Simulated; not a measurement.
# Ba2O4Cl2Rb2, a composed functional: a self-consistent calculation at fixed positions

Program: an electronic-structure code (development build), plane waves with its own PAW datasets. The cell is a known structure type with other elements put in, at an estimated volume. It was generated, and needn't be a real material.

## Input

Lengths are in Å, energies in eV and positions fractional. Keys for the starting density, mixing and convergence are left out.

```yaml
crystal:
  lattice:
    - [6.204751, 0.0, 0.0]
    - [3.102375, -6.785551, 0.0]
    - [0.0, 0.0, -5.849375]
  atoms:
    - { symbol: Ba, position: [0.8711, 0.2578, 0.75] }
    - { symbol: Ba, position: [0.1289, 0.7422, 0.25] }
    - { symbol: O, position: [0.2839, 0.0, 0.0] }
    - { symbol: O, position: [0.7161, 0.0, 0.5] }
    - { symbol: O, position: [0.7161, 0.0, 0.0] }
    - { symbol: O, position: [0.2839, 0.0, 0.5] }
    - { symbol: Cl, position: [0.2468, 0.5064, 0.75] }
    - { symbol: Cl, position: [0.7532, 0.4936, 0.25] }
    - { symbol: Rb, position: [0.5694, 0.8612, 0.75] }
    - { symbol: Rb, position: [0.4306, 0.1388, 0.25] }
kpoints:
  mp_grid: { grid: [2, 2, 2], shift: [0, 0, 0] }
magnetization:
  spin_polarized: false
scf:
  occupations: { method: cold, width: 0.0326 }
hamiltonian:
  pseudopotentials: { kind: paw }
  xc:
    exchange: pbe
    correlation: pbe
    exx: { coeff: 0.35, omega: 0.178 }
basis:
  ecutwfc: 420
```

## Result

The hybrid ran on the mesh above. Its free energy and density were then corrected to a 3×3×3 mesh, by adding the change that a PBE run showed between the two meshes.

- Free energy: -22878.9521 eV per cell, -2287.8952 eV per atom (its zero depends on the PAW datasets)
- Valence electrons: 76
- k-points at the start of the run: 6
- Spin: not polarised

Electrons near each atom are the smooth valence density's integral over a sphere (radii in Å: Ba 1.40, O 0.95, Cl 1.28, Rb 1.40). The spheres may overlap, only waves up to 11 Å⁻¹ are summed, and the values aren't ionic charges.

| Atom | Electrons |
|---|---|
| Ba 1 | 7.28 |
| Ba 2 | 7.28 |
| O 3 | 5.49 |
| O 4 | 5.49 |
| O 5 | 5.49 |
| O 6 | 5.49 |
| Cl 7 | 6.23 |
| Cl 8 | 6.23 |
| Rb 9 | 7.82 |
| Rb 10 | 7.82 |

Long-wave Fourier components of the smooth valence density, as its integral over the cell times exp(-iG·r), in electrons:

| h k l | d, Å | Re | Im |
|---|---|---|---|
| 0 1 0 | 6.786 | 19.7 | 0.00 |
| 1 0 0 | 5.643 | -7.59 | 0.00 |
| 1 1 0 | 5.643 | -7.59 | 0.00 |
| 0 1 1 | 4.431 | 1.86 | 0.00 |
| 0 1 -1 | 4.431 | -1.86 | 0.00 |
| 1 0 1 | 4.061 | -2.42 | 0.00 |
| 1 0 -1 | 4.061 | 2.42 | 0.00 |
| 1 1 1 | 4.061 | 2.42 | 0.00 |
| 1 1 -1 | 4.061 | -2.42 | 0.00 |
| 1 -1 0 | 3.655 | -14.4 | 0.00 |
| 1 2 0 | 3.655 | -14.4 | 0.00 |
| 0 2 0 | 3.393 | 17.6 | 0.00 |
| 2 1 0 | 3.102 | 6.86 | 0.00 |
| 1 2 1 | 3.100 | 20.5 | 0.00 |

This state isn't known to be the ground state.
